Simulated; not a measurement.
# Pd4Sm3Pb2, r2SCAN: a self-consistent calculation at fixed positions

Program: an electronic-structure code (development build), plane waves with its own PAW datasets. The cell is a crystal's, with a point defect. It was generated, and needn't be a real material.

## Input

Lengths are in Å, energies in eV and positions fractional. Keys for the starting density, mixing and convergence are left out.

```yaml
crystal:
  lattice:
    - [7.910188, 0.028553, -0.057542]
    - [0.028553, 7.730901, -0.070491]
    - [-0.027695, -0.033927, 3.744779]
  atoms:
    - { symbol: Pd, position: [0.38693, 0.883652, 0.031214] }
    - { symbol: Pd, position: [0.126426, 0.371045, 0.029268] }
    - { symbol: Pd, position: [0.630446, 0.137443, 0.031197] }
    - { symbol: Pd, position: [0.866385, 0.615673, 0.027407] }
    - { symbol: Sm, position: [0.324717, 0.196995, 0.497764] }
    - { symbol: Sm, position: [0.801437, 0.325002, 0.470655] }
    - { symbol: Sm, position: [0.672878, 0.816252, 0.49365] }
    - { symbol: Pb, position: [0.992516, 0.014242, 0.971373] }
    - { symbol: Pb, position: [0.507101, 0.47778, 0.014225] }
kpoints:
  mp_grid: { grid: [3, 3, 5], shift: [0.5, 0.5, 0.5] }
magnetization:
  spin_polarized: false
scf:
  occupations: { method: fermi_dirac }
  lower_state_search: standard
hamiltonian:
  pseudopotentials: { kind: paw }
  xc: r2scan
basis:
  ecutwfc: 500
```

## Result

- Free energy: -76548.3992 eV per cell, -8505.3777 eV per atom (its zero depends on the PAW datasets)
- Energy extrapolated to zero smearing: -76548.1208 eV per cell
- Valence electrons: 148
- k-points at the start of the run: 23
- Spin: not polarised

Electrons near each atom are the smooth valence density's integral over a sphere (radii in Å: Pd 1.40, Sm 1.40, Pb 1.40). The spheres may overlap, only waves up to 11 Å⁻¹ are summed, and the values aren't ionic charges.

| Atom | Electrons |
|---|---|
| Pd 1 | 17.21 |
| Pd 2 | 17.30 |
| Pd 3 | 17.51 |
| Pd 4 | 17.31 |
| Sm 5 | 13.77 |
| Sm 6 | 13.85 |
| Sm 7 | 13.73 |
| Pb 8 | 12.05 |
| Pb 9 | 12.16 |

Long-wave Fourier components of the smooth valence density, as its integral over the cell times exp(-iG·r), in electrons:

| h k l | d, Å | Re | Im |
|---|---|---|---|
| 1 0 0 | 7.909 | -9.81 | 16.4 |
| 0 1 0 | 7.730 | 3.30 | -18.5 |
| 1 1 0 | 5.548 | -25.5 | -9.73 |
| 1 -1 0 | 5.509 | -4.37 | -1.99 |
| 2 0 0 | 3.955 | -2.85 | 6.11 |
| 0 2 0 | 3.865 | -3.35 | 11.0 |
| 0 0 1 | 3.744 | 40.3 | -11.8 |
| 2 1 0 | 3.531 | -14.5 | 5.38 |
| 2 -1 0 | 3.511 | 17.9 | -8.03 |
| 1 2 0 | 3.482 | 22.8 | -7.06 |
| 1 -2 0 | 3.463 | -11.4 | -1.81 |
| 1 0 -1 | 3.403 | 2.76 | -9.14 |
| 0 1 -1 | 3.394 | -1.52 | 2.24 |
| 1 0 1 | 3.365 | 6.82 | -4.18 |

This state isn't known to be the ground state.
